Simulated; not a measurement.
# Mn2Si2, PBE: a self-consistent calculation at fixed positions

Program: an electronic-structure code (development build), plane waves with its own PAW datasets. The cell is a crystal's, with a point defect. It was generated, and needn't be a real material.

## Input

Lengths are in Å, energies in eV and positions fractional. Keys for the starting density, mixing and convergence are left out.

```yaml
crystal:
  lattice:
    - [-0.024331, 3.651406, -0.004471]
    - [3.635119, -0.024331, 0.022949]
    - [1.777295, 1.819011, -4.40471]
  atoms:
    - { symbol: Mn, position: [0.750306, 0.242252, 0.498881] }
    - { symbol: Mn, position: [0.261153, 0.7656, 0.48964] }
    - { symbol: Si, position: [0.377705, 0.377086, 0.247024] }
    - { symbol: Si, position: [0.621787, 0.628048, 0.754218] }
kpoints:
  mp_grid: { grid: [5, 5, 4], shift: [0.5, 0.5, 0.5] }
magnetization:
  spin_polarized: false
scf:
  occupations: { method: fermi_dirac }
  lower_state_search: "off"
hamiltonian:
  pseudopotentials: { kind: paw }
  xc: pbe
basis:
  ecutwfc: 420
```

## Result

- Free energy: -9065.7844 eV per cell, -2266.4461 eV per atom (its zero depends on the PAW datasets)
- Energy extrapolated to zero smearing: -9065.6767 eV per cell
- Valence electrons: 38
- k-points at the start of the run: 50
- Spin: not polarised

Electrons near each atom are the smooth valence density's integral over a sphere (radii in Å: Mn 1.40, Si 1.40). The spheres may overlap, only waves up to 11 Å⁻¹ are summed, and the values aren't ionic charges.

| Atom | Electrons |
|---|---|
| Mn 1 | 15.54 |
| Mn 2 | 15.54 |
| Si 3 | 4.63 |
| Si 4 | 4.48 |

Long-wave Fourier components of the smooth valence density, as its integral over the cell times exp(-iG·r), in electrons:

| h k l | d, Å | Re | Im |
|---|---|---|---|
| 0 0 1 | 4.414 | -25.0 | -0.91 |
| 1 0 1 | 3.377 | -1.94 | 0.01 |
| 0 1 0 | 3.376 | -0.39 | -0.02 |
| 1 0 0 | 3.371 | -2.85 | 0.01 |
| 0 1 1 | 3.346 | -3.05 | 0.04 |
| 1 -1 0 | 2.593 | -17.4 | 0.24 |
| 1 1 1 | 2.559 | -17.2 | 0.43 |
| 0 1 -1 | 2.301 | -1.10 | 0.09 |
| 1 0 2 | 2.294 | 1.05 | 0.02 |
| 1 0 -1 | 2.288 | 1.71 | -0.08 |
| 0 1 2 | 2.273 | 0.88 | 0.00 |
| 1 -1 1 | 2.246 | 16.6 | 0.40 |
| 1 -1 -1 | 2.225 | 16.6 | -0.78 |
| 1 1 0 | 2.221 | 16.4 | -0.99 |

This state isn't known to be the ground state.
